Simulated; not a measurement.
# Na4Cl2, a composed functional: a self-consistent calculation at fixed positions

Program: an electronic-structure code (development build), plane waves with its own PAW datasets. The cell is a known structure type with other elements put in, then strained and with its atoms displaced. It was generated, and needn't be a real material.

## Input

Lengths are in Å, energies in eV and positions fractional. Keys for the starting density, mixing and convergence are left out.

```yaml
crystal:
  lattice:
    - [5.444366, -0.051185, -0.024694]
    - [2.775713, -5.653801, 0.00195]
    - [0.023623, 0.013078, -5.18929]
  atoms:
    - { symbol: Na, position: [0.415472, 0.16432, 0.731027] }
    - { symbol: Na, position: [0.547984, 0.835508, 0.241588] }
    - { symbol: Cl, position: [0.064548, 0.848872, 0.809866] }
    - { symbol: Cl, position: [0.885968, 0.178637, 0.26078] }
    - { symbol: Na, position: [0.816854, 0.479985, 0.730923] }
    - { symbol: Na, position: [0.25622, 0.54111, 0.208367] }
kpoints:
  mp_grid: { grid: [4, 3, 4], shift: [0.0, 0.5, 0.0] }
magnetization:
  spin_polarized: false
scf:
  occupations: { method: fermi_dirac }
  lower_state_search: "off"
hamiltonian:
  pseudopotentials: { kind: paw }
  xc: { exchange: { slater: 0.38, b88: 0.62 }, correlation: pbe }
basis:
  ecutwfc: 420
```

## Result

- Free energy: -8029.6665 eV per cell, -1338.2777 eV per atom (its zero depends on the PAW datasets)
- Energy extrapolated to zero smearing: -8029.6256 eV per cell
- Valence electrons: 50
- k-points at the start of the run: 26
- Spin: not polarised

Electrons near each atom are the smooth valence density's integral over a sphere (radii in Å: Na 1.40, Cl 1.28). The spheres may overlap, only waves up to 11 Å⁻¹ are summed, and the values aren't ionic charges.

| Atom | Electrons |
|---|---|
| Na 1 | 8.22 |
| Na 2 | 8.22 |
| Cl 3 | 6.14 |
| Cl 4 | 6.13 |
| Na 5 | 8.22 |
| Na 6 | 8.24 |

Long-wave Fourier components of the smooth valence density, as its integral over the cell times exp(-iG·r), in electrons:

| h k l | d, Å | Re | Im |
|---|---|---|---|
| 0 1 0 | 5.627 | -1.46 | 0.52 |
| 0 0 1 | 5.189 | 2.24 | -0.21 |
| 1 1 0 | 4.937 | -2.65 | -0.77 |
| 1 0 0 | 4.864 | -1.88 | -0.83 |
| 0 1 -1 | 3.825 | -7.52 | 3.22 |
| 0 1 1 | 3.805 | 6.85 | 3.47 |
| 1 1 1 | 3.588 | 3.64 | -2.59 |
| 1 0 1 | 3.567 | -1.87 | 1.35 |
| 1 1 -1 | 3.566 | 1.02 | 8.32 |
| 1 0 -1 | 3.531 | 4.28 | -7.13 |
| 1 2 0 | 3.117 | -0.99 | 1.04 |
| 1 -1 0 | 3.062 | -6.79 | 0.57 |
| 0 2 0 | 2.814 | 2.68 | -1.05 |
| 2 1 0 | 2.722 | 28.8 | -2.10 |

This state isn't known to be the ground state.
